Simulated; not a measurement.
# Cu2Sc2O4, PBE +U: a self-consistent calculation at fixed positions

Program: an electronic-structure code (development build), plane waves with its own PAW datasets. The cell matches entry 4000162 of the Crystallography Open Database, at 1.030 times its volume per atom.

## Input

Lengths are in Å, energies in eV and positions fractional. Keys for the starting density, mixing and convergence are left out.

```yaml
crystal:
  lattice:
    - [3.25044556, 0.0, 0.0]
    - [-1.62522278, 2.81496544, 0.0]
    - [0.0, 0.0, 11.51927524]
  atoms:
    - { symbol: Cu, position: [0.3333, 0.6667, 0.25] }
    - { symbol: Cu, position: [0.6666, 0.3333, 0.75] }
    - { symbol: Sc, position: [0.0, 0.0, 0.0] }
    - { symbol: Sc, position: [0.0, 0.0, 0.5] }
    - { symbol: O, position: [0.3333, 0.6667, 0.08953] }
    - { symbol: O, position: [0.6666, 0.3333, 0.58953] }
    - { symbol: O, position: [0.3333, 0.6667, 0.41047] }
    - { symbol: O, position: [0.6667, 0.3334, 0.91047] }
kpoints:
  mp_grid: { grid: [6, 6, 2], shift: [0.0, 0.0, 0.5] }
magnetization:
  spin_polarized: true
scf:
  occupations: { method: fermi_dirac, width: 0.0996 }
hamiltonian:
  pseudopotentials: { kind: paw }
  xc: pbe
  hubbard:
    projectors: atomic
    sites: [{ species: Cu, l: d, u: 3.06, j: 0.49 }]
basis:
  ecutwfc: 420
```

## Result

- Free energy: -19800.2200 eV per cell, -2475.0275 eV per atom (its zero depends on the PAW datasets)
- Energy extrapolated to zero smearing: -19800.2200 eV per cell
- Valence electrons: 84
- k-points at the start of the run: 36
- Spin: collinear, with every site's spin moment under 0.01 μB

Electrons near each atom are the smooth valence density's integral over a sphere (radii in Å: Cu 1.40, Sc 1.40, O 0.95). The spheres may overlap, only waves up to 11 Å⁻¹ are summed, and the values aren't ionic charges.

| Atom | Electrons |
|---|---|
| Cu 1 | 18.93 |
| Cu 2 | 18.93 |
| Sc 3 | 9.87 |
| Sc 4 | 9.87 |
| O 5 | 5.75 |
| O 6 | 5.75 |
| O 7 | 5.75 |
| O 8 | 5.75 |

Long-wave Fourier components of the smooth valence density, as its integral over the cell times exp(-iG·r), in electrons:

| h k l | d, Å | Re | Im |
|---|---|---|---|
| 0 0 2 | 5.760 | -7.13 | 0.00 |
| 0 0 4 | 2.880 | 29.9 | 0.00 |
| 1 0 0 | 2.815 | -10.9 | -0.01 |
| 1 -1 0 | 2.815 | -10.9 | -0.01 |
| 0 1 0 | 2.815 | -10.9 | 0.00 |
| 1 0 1 | 2.735 | -31.9 | -0.01 |
| 1 0 -1 | 2.735 | 31.9 | 0.01 |
| 1 -1 1 | 2.735 | 31.9 | 0.01 |
| 1 -1 -1 | 2.735 | -31.9 | -0.01 |
| 0 1 1 | 2.735 | 31.9 | 0.00 |
| 0 1 -1 | 2.735 | -31.9 | 0.00 |
| 1 0 2 | 2.529 | 20.7 | 0.01 |
| 1 0 -2 | 2.529 | 20.7 | 0.00 |
| 1 -1 2 | 2.529 | 20.7 | 0.00 |

This state isn't known to be the ground state.
